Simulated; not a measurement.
# TiCd7S8, PBE +U: a self-consistent calculation at fixed positions

Program: an electronic-structure code (development build), plane waves with its own PAW datasets. The cell is a crystal's, with a point defect. It was generated, and needn't be a real material.

## Input

Lengths are in Å, energies in eV and positions fractional. Keys for the starting density, mixing and convergence are left out.

```yaml
crystal:
  lattice:
    - [0.0, 5.76946746, 5.76946746]
    - [5.76946746, 0.0, 5.76946746]
    - [5.76946746, 5.76946746, 0.0]
  atoms:
    - { symbol: Ti, position: [0.0, 0.0, 0.0], spin: 2.0 }
    - { symbol: Cd, position: [0.0, 0.0, 0.5] }
    - { symbol: Cd, position: [0.0, 0.5, 0.0] }
    - { symbol: Cd, position: [0.0, 0.5, 0.5] }
    - { symbol: Cd, position: [0.5, 0.0, 0.0] }
    - { symbol: Cd, position: [0.5, 0.0, 0.5] }
    - { symbol: Cd, position: [0.5, 0.5, 0.0] }
    - { symbol: Cd, position: [0.5, 0.5, 0.5] }
    - { symbol: S, position: [0.124854542, 0.124854542, 0.124854542] }
    - { symbol: S, position: [0.124854542, 0.124854542, 0.625436373] }
    - { symbol: S, position: [0.124854542, 0.625436373, 0.124854542] }
    - { symbol: S, position: [0.125, 0.625, 0.625] }
    - { symbol: S, position: [0.625436373, 0.124854542, 0.124854542] }
    - { symbol: S, position: [0.625, 0.125, 0.625] }
    - { symbol: S, position: [0.625, 0.625, 0.125] }
    - { symbol: S, position: [0.625, 0.625, 0.625] }
kpoints:
  mp_grid: { grid: [3, 3, 3], shift: [0.0, 0.0, 0.0] }
magnetization:
  spin_polarized: true
scf:
  occupations: { method: fermi_dirac }
hamiltonian:
  pseudopotentials: { kind: paw }
  xc: pbe
  hubbard:
    projectors: all-electron-ortho-atomic
    sites: [{ species: Ti, l: d, u_eff: 2.46 }]
basis:
  ecutwfc: 420
```

## Result

- Free energy: -67506.3651 eV per cell, -4219.1478 eV per atom (its zero depends on the PAW datasets)
- Energy extrapolated to zero smearing: -67506.3557 eV per cell
- Valence electrons: 200
- k-points at the start of the run: 4
- Spin: collinear
- Total spin moment of the cell: about 2.0 μB

Electrons near each atom are the smooth valence density's integral over a sphere (radii in Å: Ti 1.40, Cd 1.40, S 1.32). The spheres may overlap, only waves up to 11 Å⁻¹ are summed, and the values aren't ionic charges. The spin moments are the program's own, from other spheres that don't overlap.

| Atom | Electrons | Spin moment, μB |
|---|---|---|
| Ti 1 | 10.78 | 1.46 |
| Cd 2 | 18.83 | 0.00 |
| Cd 3 | 18.83 | 0.00 |
| Cd 4 | 18.83 | 0.00 |
| Cd 5 | 18.83 | 0.00 |
| Cd 6 | 18.83 | 0.00 |
| Cd 7 | 18.83 | 0.00 |
| Cd 8 | 18.83 | 0.00 |
| S 9 | 5.45 | -0.01 |
| S 10 | 5.45 | -0.01 |
| S 11 | 5.45 | -0.01 |
| S 12 | 5.43 | 0.00 |
| S 13 | 5.45 | -0.01 |
| S 14 | 5.43 | 0.00 |
| S 15 | 5.43 | 0.00 |
| S 16 | 5.43 | 0.00 |

Eigenvalues of the Hubbard occupation matrices (spin up; spin down):

- Ti 1 3d: 0.12 0.12 0.12 0.95 0.95; 0.04 0.04 0.10 0.10 0.10

Long-wave Fourier components of the smooth valence density, as its integral over the cell times exp(-iG·r), in electrons:

| h k l | d, Å | Re | Im |
|---|---|---|---|
| 0 0 1 | 6.662 | -7.59 | 0.01 |
| 0 1 0 | 6.662 | -7.59 | 0.01 |
| 1 0 0 | 6.662 | -7.59 | 0.01 |
| 1 1 1 | 6.662 | -7.59 | -0.01 |
| 0 1 1 | 5.769 | -7.45 | 0.00 |
| 1 0 1 | 5.769 | -7.45 | 0.00 |
| 1 1 0 | 5.769 | -7.45 | 0.00 |
| 1 -1 0 | 4.080 | -6.94 | 0.00 |
| 0 1 -1 | 4.080 | -6.94 | 0.00 |
| 1 0 -1 | 4.080 | -6.94 | 0.00 |
| 1 2 1 | 4.080 | -6.94 | 0.00 |
| 2 1 1 | 4.080 | -6.94 | 0.00 |
| 1 1 2 | 4.080 | -6.94 | 0.00 |
| 0 2 1 | 3.479 | -6.56 | -0.03 |

This state isn't known to be the ground state.
